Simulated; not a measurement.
# Pd5I2Al, PBE: a self-consistent calculation at fixed positions

Program: an electronic-structure code (development build), plane waves with its own PAW datasets. The cell is strained, with displaced atoms. It was generated, and needn't be a real material.

## Input

Lengths are in Å, energies in eV and positions fractional. Keys for the starting density, mixing and convergence are left out.

```yaml
crystal:
  lattice:
    - [-0.013957, 4.142463, -0.023031]
    - [4.169061, -0.013957, 0.002991]
    - [2.070332, 2.119838, -10.10131]
  atoms:
    - { symbol: Pd, position: [0.045459, 0.014219, 0.973556], spin: 1, spin_axis: [0.11481, 0.49482, -0.86138] }
    - { symbol: I, position: [0.200069, 0.189669, 0.625122] }
    - { symbol: I, position: [0.755914, 0.828775, 0.378454] }
    - { symbol: Pd, position: [0.567534, 0.13567, 0.815098], spin: 1, spin_axis: [0.98952, -0.10879, -0.09496] }
    - { symbol: Pd, position: [0.073089, 0.605334, 0.824266], spin: 1, spin_axis: [-0.65639, -0.74861, 0.09347] }
    - { symbol: Pd, position: [0.429043, 0.923837, 0.157067], spin: 1, spin_axis: [0.11627, 0.20549, -0.97173] }
    - { symbol: Pd, position: [0.924195, 0.426904, 0.175778], spin: 1, spin_axis: [0.19329, -0.75727, 0.62384] }
    - { symbol: Al, position: [0.497838, 0.501791, 0.99233] }
kpoints:
  mp_grid: { grid: [5, 5, 2], shift: [0.0, 0.0, 0.0] }
magnetization:
  noncollinear: true
  spin_orbit: false
scf:
  occupations: { method: fermi_dirac }
hamiltonian:
  pseudopotentials: { kind: paw }
  xc: pbe
basis:
  ecutwfc: 420
```

## Result

- Free energy: -50430.0243 eV per cell, -6303.7530 eV per atom (its zero depends on the PAW datasets)
- Energy extrapolated to zero smearing: -50429.9530 eV per cell
- Valence electrons: 127
- k-points at the start of the run: 50
- Spin: spinor wavefunctions, with every site's spin moment under 0.01 μB

Electrons near each atom are the smooth valence density's integral over a sphere (radii in Å: Pd 1.40, I 1.40, Al 1.40). The spheres may overlap, only waves up to 11 Å⁻¹ are summed, and the values aren't ionic charges.

| Atom | Electrons |
|---|---|
| Pd 1 | 17.45 |
| I 2 | 15.04 |
| I 3 | 15.01 |
| Pd 4 | 17.36 |
| Pd 5 | 17.34 |
| Pd 6 | 17.20 |
| Pd 7 | 17.13 |
| Al 8 | 2.10 |

Long-wave Fourier components of the smooth valence density, as its integral over the cell times exp(-iG·r), in electrons:

| h k l | d, Å | Re | Im |
|---|---|---|---|
| 0 0 1 | 10.091 | 28.5 | 4.65 |
| 0 0 2 | 5.045 | -17.9 | 2.26 |
| 0 1 0 | 4.084 | 21.4 | -3.53 |
| 0 1 1 | 4.082 | 22.8 | 0.29 |
| 1 0 1 | 4.066 | 26.8 | -2.01 |
| 1 0 0 | 4.049 | 16.1 | -3.43 |
| 0 1 -1 | 3.546 | -11.4 | -1.32 |
| 1 0 2 | 3.545 | -10.8 | -1.46 |
| 0 1 2 | 3.542 | -4.31 | 4.48 |
| 1 0 -1 | 3.510 | -9.04 | -8.26 |
| 0 0 3 | 3.364 | -22.3 | -0.94 |
| 1 -1 0 | 2.948 | -14.2 | -5.43 |
| 1 1 1 | 2.929 | -14.5 | 3.14 |
| 1 0 3 | 2.907 | 25.8 | 9.61 |

This state isn't known to be the ground state.
